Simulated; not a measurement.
# Se2Cd4P6, a composed functional: a self-consistent calculation at fixed positions

Program: an electronic-structure code (development build), plane waves with its own PAW datasets. The cell is a known structure type with other elements put in, at an estimated volume. It was generated, and needn't be a real material.

## Input

Lengths are in Å, energies in eV and positions fractional. Keys for the starting density, mixing and convergence are left out.

```yaml
crystal:
  lattice:
    - [3.981892, 4.528482, 0.0]
    - [3.981892, -4.528482, 0.0]
    - [1.387337, 0.0, -7.377564]
  atoms:
    - { symbol: Se, position: [0.61712, 0.87028, 0.9659] }
    - { symbol: Se, position: [0.87028, 0.61712, 0.4659] }
    - { symbol: Cd, position: [0.1451, 0.8549, 0.0] }
    - { symbol: Cd, position: [0.8549, 0.1451, 0.5] }
    - { symbol: Cd, position: [0.6339, 0.3475, 0.9193] }
    - { symbol: Cd, position: [0.3475, 0.6339, 0.4193] }
    - { symbol: P, position: [0.1682, 0.0724, 0.6824] }
    - { symbol: P, position: [0.0724, 0.1682, 0.1824] }
    - { symbol: P, position: [0.0323, 0.4513, 0.961] }
    - { symbol: P, position: [0.4513, 0.0323, 0.461] }
    - { symbol: P, position: [0.4162, 0.3224, 0.2427] }
    - { symbol: P, position: [0.3224, 0.4162, 0.7427] }
kpoints:
  mp_grid: { grid: [3, 3, 3], shift: [0.0, 0.0, 0.5] }
magnetization:
  spin_polarized: false
scf:
  occupations: { method: fermi_dirac }
  lower_state_search: "off"
hamiltonian:
  pseudopotentials: { kind: paw }
  xc: { exchange: r2scan, correlation: pbesol }
basis:
  ecutwfc: 500
```

## Result

- Free energy: -48647.2704 eV per cell, -4053.9392 eV per atom (its zero depends on the PAW datasets)
- Energy extrapolated to zero smearing: -48647.1428 eV per cell
- Valence electrons: 142
- k-points at the start of the run: 10
- Spin: not polarised

Electrons near each atom are the smooth valence density's integral over a sphere (radii in Å: Se 1.40, Cd 1.40, P 1.39). The spheres may overlap, only waves up to 11 Å⁻¹ are summed, and the values aren't ionic charges.

| Atom | Electrons |
|---|---|
| Se 1 | 14.89 |
| Se 2 | 14.89 |
| Cd 3 | 18.80 |
| Cd 4 | 18.80 |
| Cd 5 | 18.81 |
| Cd 6 | 18.81 |
| P 7 | 4.64 |
| P 8 | 4.64 |
| P 9 | 4.67 |
| P 10 | 4.67 |
| P 11 | 4.65 |
| P 12 | 4.65 |

Long-wave Fourier components of the smooth valence density, as its integral over the cell times exp(-iG·r), in electrons:

| h k l | d, Å | Re | Im |
|---|---|---|---|
| 0 1 0 | 5.922 | -0.66 | 6.63 |
| 1 0 0 | 5.922 | -0.66 | 6.63 |
| 0 1 1 | 4.970 | 23.8 | 6.54 |
| 1 0 1 | 4.970 | -23.8 | -6.54 |
| 1 -1 0 | 4.529 | -11.3 | 0.00 |
| 0 1 -1 | 4.332 | 3.75 | 0.17 |
| 1 0 -1 | 4.332 | -3.75 | -0.17 |
| 1 1 0 | 3.913 | 31.2 | 1.06 |
| 1 -1 1 | 3.859 | 8.47 | -28.2 |
| 1 -1 -1 | 3.859 | -8.47 | -28.2 |
| 0 0 2 | 3.689 | 64.7 | 34.0 |
| 0 1 2 | 3.348 | 0.71 | 0.75 |
| 1 0 2 | 3.348 | 0.71 | 0.75 |
| 1 1 2 | 2.972 | 14.4 | 10.6 |

This state isn't known to be the ground state.
